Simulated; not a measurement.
# Ir4Ge4Al2, r2SCAN0: a self-consistent calculation at fixed positions

Program: an electronic-structure code (development build), plane waves with its own PAW datasets. The cell is a crystal's, with a point defect. It was generated, and needn't be a real material.

## Input

Lengths are in Å, energies in eV and positions fractional. Keys for the starting density, mixing and convergence are left out.

```yaml
crystal:
  lattice:
    - [3.918148, 0.063166, -0.045677]
    - [0.063166, 3.841594, 0.007716]
    - [-0.108699, 0.018363, 9.460832]
  atoms:
    - { symbol: Ir, position: [0.000863, 0.016517, 0.002071] }
    - { symbol: Ir, position: [0.491752, 0.507119, 0.997708] }
    - { symbol: Ge, position: [0.017481, 0.502833, 0.862053] }
    - { symbol: Al, position: [0.526292, 0.998496, 0.145582] }
    - { symbol: Al, position: [0.004858, 0.491125, 0.268709] }
    - { symbol: Ge, position: [0.489152, 0.991794, 0.733125] }
    - { symbol: Ge, position: [0.983043, 0.991618, 0.489366] }
    - { symbol: Ge, position: [0.505699, 0.535354, 0.504847] }
    - { symbol: Ir, position: [0.005806, 0.520542, 0.631118] }
    - { symbol: Ir, position: [0.514651, 0.98708, 0.36523] }
kpoints:
  mp_grid: { grid: [3, 3, 1], shift: [0, 0, 0] }
magnetization:
  spin_polarized: false
scf:
  occupations: { method: fermi_dirac }
hamiltonian:
  pseudopotentials: { kind: paw }
  xc: r2scan0
basis:
  ecutwfc: 500
```

## Result

The hybrid ran on the mesh above. Its free energy and density were then corrected to a 5×5×2 mesh, by adding the change that an r2SCAN run showed between the two meshes.

- Free energy: -66064.3057 eV per cell, -6606.4306 eV per atom (its zero depends on the PAW datasets)
- Valence electrons: 130
- k-points at the start of the run: 5
- Spin: not polarised

Electrons near each atom are the smooth valence density's integral over a sphere (radii in Å: Ir 1.40, Ge 1.40, Al 1.40). The spheres may overlap, only waves up to 11 Å⁻¹ are summed, and the values aren't ionic charges.

| Atom | Electrons |
|---|---|
| Ir 1 | 16.55 |
| Ir 2 | 16.56 |
| Ge 3 | 14.34 |
| Al 4 | 3.67 |
| Al 5 | 1.84 |
| Ge 6 | 12.76 |
| Ge 7 | 14.23 |
| Ge 8 | 14.21 |
| Ir 9 | 16.87 |
| Ir 10 | 17.03 |

Long-wave Fourier components of the smooth valence density, as its integral over the cell times exp(-iG·r), in electrons:

| h k l | d, Å | Re | Im |
|---|---|---|---|
| 0 0 1 | 9.459 | -7.51 | 18.2 |
| 0 0 2 | 4.729 | 32.7 | 8.75 |
| 1 0 0 | 3.916 | -0.14 | -0.21 |
| 0 1 0 | 3.840 | 0.38 | 5.54 |
| 1 0 -1 | 3.648 | 4.19 | -16.9 |
| 1 0 1 | 3.589 | 9.97 | 10.3 |
| 0 1 1 | 3.564 | -8.51 | -21.3 |
| 0 1 -1 | 3.552 | -6.21 | 10.9 |
| 0 0 3 | 3.153 | 12.5 | -4.47 |
| 1 0 -2 | 3.051 | 8.39 | 8.13 |
| 0 1 2 | 2.988 | -7.47 | 10.3 |
| 1 0 2 | 2.982 | 7.48 | -4.94 |
| 0 1 -2 | 2.975 | -8.32 | -7.51 |
| 1 1 0 | 2.788 | -0.81 | -0.03 |

This state isn't known to be the ground state.
